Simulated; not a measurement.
# Li4Se8Ga4, PBE: a self-consistent calculation at fixed positions

Program: an electronic-structure code (development build), plane waves with its own PAW datasets. The cell is strained, with displaced atoms. It was generated, and needn't be a real material.

## Input

Lengths are in Å, energies in eV and positions fractional. Keys for the starting density, mixing and convergence are left out.

```yaml
crystal:
  lattice:
    - [6.83249, -0.029906, -0.024915]
    - [-0.036056, 8.208564, -0.008338]
    - [-0.023832, -0.006615, 6.543303]
  atoms:
    - { symbol: Li, position: [0.431655, 0.883877, 0.108247] }
    - { symbol: Li, position: [0.597258, 0.120682, 0.626799] }
    - { symbol: Li, position: [0.086056, 0.377831, 0.636627] }
    - { symbol: Li, position: [0.924393, 0.627607, 0.111224] }
    - { symbol: Se, position: [0.885573, 0.633492, 0.518544] }
    - { symbol: Se, position: [0.090162, 0.352804, 0.003268] }
    - { symbol: Se, position: [0.597756, 0.122816, 0.027346] }
    - { symbol: Se, position: [0.388145, 0.862, 0.507013] }
    - { symbol: Se, position: [0.061135, 0.890391, 0.988154] }
    - { symbol: Se, position: [0.940769, 0.135569, 0.491858] }
    - { symbol: Se, position: [0.43384, 0.3822, 0.500901] }
    - { symbol: Se, position: [0.593208, 0.606366, 0.977243] }
    - { symbol: Ga, position: [0.091475, 0.883548, 0.636938] }
    - { symbol: Ga, position: [0.917626, 0.114503, 0.113064] }
    - { symbol: Ga, position: [0.425609, 0.3908, 0.114125] }
    - { symbol: Ga, position: [0.577656, 0.643556, 0.626029] }
kpoints:
  mp_grid: { grid: [3, 3, 3], shift: [0.5, 0.0, 0.0] }
magnetization:
  spin_polarized: false
scf:
  occupations: { method: fermi_dirac }
  lower_state_search: "off"
hamiltonian:
  pseudopotentials: { kind: paw }
  xc: pbe
basis:
  ecutwfc: 420
```

## Result

- Free energy: -59716.4949 eV per cell, -3732.2809 eV per atom (its zero depends on the PAW datasets)
- Energy extrapolated to zero smearing: -59716.4949 eV per cell
- Valence electrons: 192
- k-points at the start of the run: 14
- Spin: not polarised

Electrons near each atom are the smooth valence density's integral over a sphere (radii in Å: Li 1.40, Se 1.40, Ga 1.40). The spheres may overlap, only waves up to 11 Å⁻¹ are summed, and the values aren't ionic charges.

| Atom | Electrons |
|---|---|
| Li 1 | 2.79 |
| Li 2 | 2.71 |
| Li 3 | 2.90 |
| Li 4 | 2.78 |
| Se 5 | 15.17 |
| Se 6 | 15.12 |
| Se 7 | 15.20 |
| Se 8 | 15.25 |
| Se 9 | 15.26 |
| Se 10 | 15.10 |
| Se 11 | 15.06 |
| Se 12 | 15.23 |
| Ga 13 | 12.27 |
| Ga 14 | 12.39 |
| Ga 15 | 12.09 |
| Ga 16 | 12.40 |

Long-wave Fourier components of the smooth valence density, as the integral over the cell of the density times exp(-iG·r), in electrons:

| h k l | d, Å | Re | Im |
|---|---|---|---|
| 0 1 0 | 8.208 | 1.38 | -0.57 |
| 1 0 0 | 6.832 | 1.15 | 2.73 |
| 0 0 1 | 6.543 | 1.94 | 4.45 |
| 1 -1 0 | 5.274 | 31.5 | -0.15 |
| 1 1 0 | 5.229 | 28.6 | -7.07 |
| 0 1 -1 | 5.122 | 24.7 | -19.3 |
| 0 1 1 | 5.111 | -20.5 | -23.4 |
| 1 0 -1 | 4.743 | 1.17 | 2.32 |
| 1 0 1 | 4.708 | 3.73 | 5.23 |
| 1 -1 -1 | 4.115 | -6.88 | 6.92 |
| 0 2 0 | 4.104 | 0.77 | -0.35 |
| 1 1 -1 | 4.098 | -12.3 | 14.8 |
| 1 -1 1 | 4.098 | 12.9 | 13.8 |
| 1 1 1 | 4.071 | 12.7 | 14.3 |

This state isn't known to be the ground state.
